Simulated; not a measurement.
# Cr2O8Ge2, r2SCAN: a self-consistent calculation at fixed positions

Program: an electronic-structure code (development build), plane waves with its own PAW datasets. The cell is a known structure type with other elements put in, at an estimated volume. It was generated, and needn't be a real material.

## Input

Lengths are in Å, energies in eV and positions fractional. Keys for the starting density, mixing and convergence are left out.

```yaml
crystal:
  lattice:
    - [0.0, 4.70917483, 0.0]
    - [4.70917483, 0.0, 0.0]
    - [2.35458692, 2.35458692, -5.10499352]
  atoms:
    - { symbol: Cr, position: [0.5, 0.5, 0.0] }
    - { symbol: Cr, position: [0.25, 0.75, 0.5] }
    - { symbol: O, position: [0.2548, 0.3486, 0.8356] }
    - { symbol: O, position: [0.0986, 0.1596, 0.3356] }
    - { symbol: O, position: [0.9096, 0.8158, 0.8356] }
    - { symbol: O, position: [0.5658, 0.5048, 0.3356] }
    - { symbol: O, position: [0.4952, 0.9014, 0.6644] }
    - { symbol: O, position: [0.6514, 0.0904, 0.1644] }
    - { symbol: O, position: [0.8404, 0.4342, 0.6644] }
    - { symbol: O, position: [0.1842, 0.7452, 0.1644] }
    - { symbol: Ge, position: [0.0, 0.0, 0.0] }
    - { symbol: Ge, position: [0.75, 0.25, 0.5] }
kpoints:
  mp_grid: { grid: [4, 4, 4], shift: [0.0, 0.0, 0.0] }
magnetization:
  spin_polarized: false
scf:
  occupations: { method: methfessel_paxton, width: 0.0151 }
  lower_state_search: "off"
hamiltonian:
  pseudopotentials: { kind: paw }
  xc: r2scan
basis:
  ecutwfc: 500
```

## Result

- Free energy: -19915.5998 eV per cell, -1659.6333 eV per atom (its zero depends on the PAW datasets)
- Energy extrapolated to zero smearing: -19915.5996 eV per cell
- Valence electrons: 104
- k-points at the start of the run: 14
- Spin: not polarised

Electrons near each atom are the smooth valence density's integral over a sphere (radii in Å: Cr 1.40, O 0.95, Ge 1.40). The spheres may overlap, only waves up to 11 Å⁻¹ are summed, and the values aren't ionic charges.

| Atom | Electrons |
|---|---|
| Cr 1 | 13.34 |
| Cr 2 | 13.34 |
| O 3 | 5.80 |
| O 4 | 5.80 |
| O 5 | 5.80 |
| O 6 | 5.80 |
| O 7 | 5.80 |
| O 8 | 5.80 |
| O 9 | 5.80 |
| O 10 | 5.80 |
| Ge 11 | 15.49 |
| Ge 12 | 15.49 |

Long-wave Fourier components of the smooth valence density, as its integral over the cell times exp(-iG·r), in electrons:

| h k l | d, Å | Re | Im |
|---|---|---|---|
| 0 1 0 | 4.276 | 0.49 | -0.49 |
| 0 1 1 | 4.276 | 0.49 | 0.49 |
| 1 0 0 | 4.276 | 0.49 | 0.49 |
| 1 0 1 | 4.276 | 0.49 | -0.49 |
| 1 1 0 | 2.789 | 34.7 | 0.00 |
| 1 1 2 | 2.789 | 34.7 | 0.00 |
| 1 -1 1 | 2.789 | 34.7 | 0.00 |
| 1 -1 -1 | 2.789 | 34.7 | 0.00 |
| 0 1 2 | 2.758 | 5.28 | -5.28 |
| 0 1 -1 | 2.758 | 5.28 | 5.28 |
| 1 0 2 | 2.758 | 5.28 | 5.28 |
| 1 0 -1 | 2.758 | 5.28 | -5.28 |
| 0 0 2 | 2.553 | 18.9 | 0.00 |
| 0 2 1 | 2.355 | 8.92 | 0.00 |

This state isn't known to be the ground state.
